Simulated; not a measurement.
# S8Tb4K2Au2, r2SCAN: a self-consistent calculation at fixed positions

Program: an electronic-structure code (development build), plane waves with its own PAW datasets. The cell is a known structure type with other elements put in, then strained and with its atoms displaced. It was generated, and needn't be a real material.

## Input

Lengths are in Å, energies in eV and positions fractional. Keys for the starting density, mixing and convergence are left out.

```yaml
crystal:
  lattice:
    - [4.044279, 0.005714, -0.007085]
    - [2.012474, -6.610382, 0.064611]
    - [0.02448, 0.13921, -13.577149]
  atoms:
    - { symbol: S, position: [0.421657, 0.158475, 0.759461] }
    - { symbol: S, position: [0.541097, 0.834732, 0.242403] }
    - { symbol: Tb, position: [0.360174, 0.305763, 0.921036] }
    - { symbol: Tb, position: [0.657154, 0.76954, 0.442325] }
    - { symbol: Tb, position: [0.610062, 0.726557, 0.076011] }
    - { symbol: Tb, position: [0.391776, 0.248918, 0.558109] }
    - { symbol: K, position: [0.131311, 0.757012, 0.744932] }
    - { symbol: K, position: [0.89967, 0.184957, 0.249587] }
    - { symbol: Au, position: [0.850394, 0.300899, 0.753589] }
    - { symbol: Au, position: [0.192829, 0.669234, 0.259643] }
    - { symbol: S, position: [0.311675, 0.48183, 0.377162] }
    - { symbol: S, position: [0.783674, 0.500556, 0.887179] }
    - { symbol: S, position: [0.76547, 0.524776, 0.625825] }
    - { symbol: S, position: [0.278339, 0.470044, 0.124876] }
    - { symbol: S, position: [0.006283, 0.049279, 0.005523] }
    - { symbol: S, position: [0.997492, 0.972536, 0.506346] }
kpoints:
  mp_grid: { grid: [5, 3, 2], shift: [0.5, 0.5, 0.5] }
magnetization:
  spin_polarized: false
scf:
  occupations: { method: fermi_dirac, width: 0.0363 }
  lower_state_search: standard
hamiltonian:
  pseudopotentials: { kind: paw }
  xc: r2scan
basis:
  ecutwfc: 500
```

## Result

- Free energy: -76483.8302 eV per cell, -4780.2394 eV per atom (its zero depends on the PAW datasets)
- Energy extrapolated to zero smearing: -76483.8222 eV per cell
- Valence electrons: 180
- k-points at the start of the run: 15
- Spin: not polarised

Electrons near each atom are the smooth valence density's integral over a sphere (radii in Å: S 1.32, Tb 1.40, K 1.40, Au 1.40). The spheres may overlap, only waves up to 11 Å⁻¹ are summed, and the values aren't ionic charges.

| Atom | Electrons |
|---|---|
| S 1 | 5.91 |
| S 2 | 6.02 |
| Tb 3 | 17.13 |
| Tb 4 | 16.89 |
| Tb 5 | 16.89 |
| Tb 6 | 16.73 |
| K 7 | 7.86 |
| K 8 | 7.86 |
| Au 9 | 18.54 |
| Au 10 | 18.78 |
| S 11 | 5.84 |
| S 12 | 5.82 |
| S 13 | 5.52 |
| S 14 | 5.61 |
| S 15 | 5.29 |
| S 16 | 5.56 |

Long-wave Fourier components of the smooth valence density, as its integral over the cell times exp(-iG·r), in electrons:

| h k l | d, Å | Re | Im |
|---|---|---|---|
| 0 0 1 | 13.575 | -1.84 | 0.15 |
| 0 0 2 | 6.787 | -4.58 | 1.86 |
| 0 1 0 | 6.612 | -21.2 | -1.31 |
| 0 1 -1 | 5.993 | -57.3 | -2.19 |
| 0 1 1 | 5.897 | 40.0 | -5.51 |
| 0 1 -2 | 4.786 | 5.14 | 3.95 |
| 0 1 2 | 4.688 | 14.2 | -2.30 |
| 0 0 3 | 4.525 | -8.68 | 0.49 |
| 1 0 0 | 3.870 | -15.2 | -2.26 |
| 1 1 0 | 3.864 | -6.98 | 3.33 |
| 0 1 -3 | 3.771 | -32.3 | 7.91 |
| 1 0 1 | 3.731 | -7.06 | 1.40 |
| 1 1 -1 | 3.719 | 1.89 | -4.64 |
| 1 1 1 | 3.714 | 8.88 | -9.90 |

This state isn't known to be the ground state.
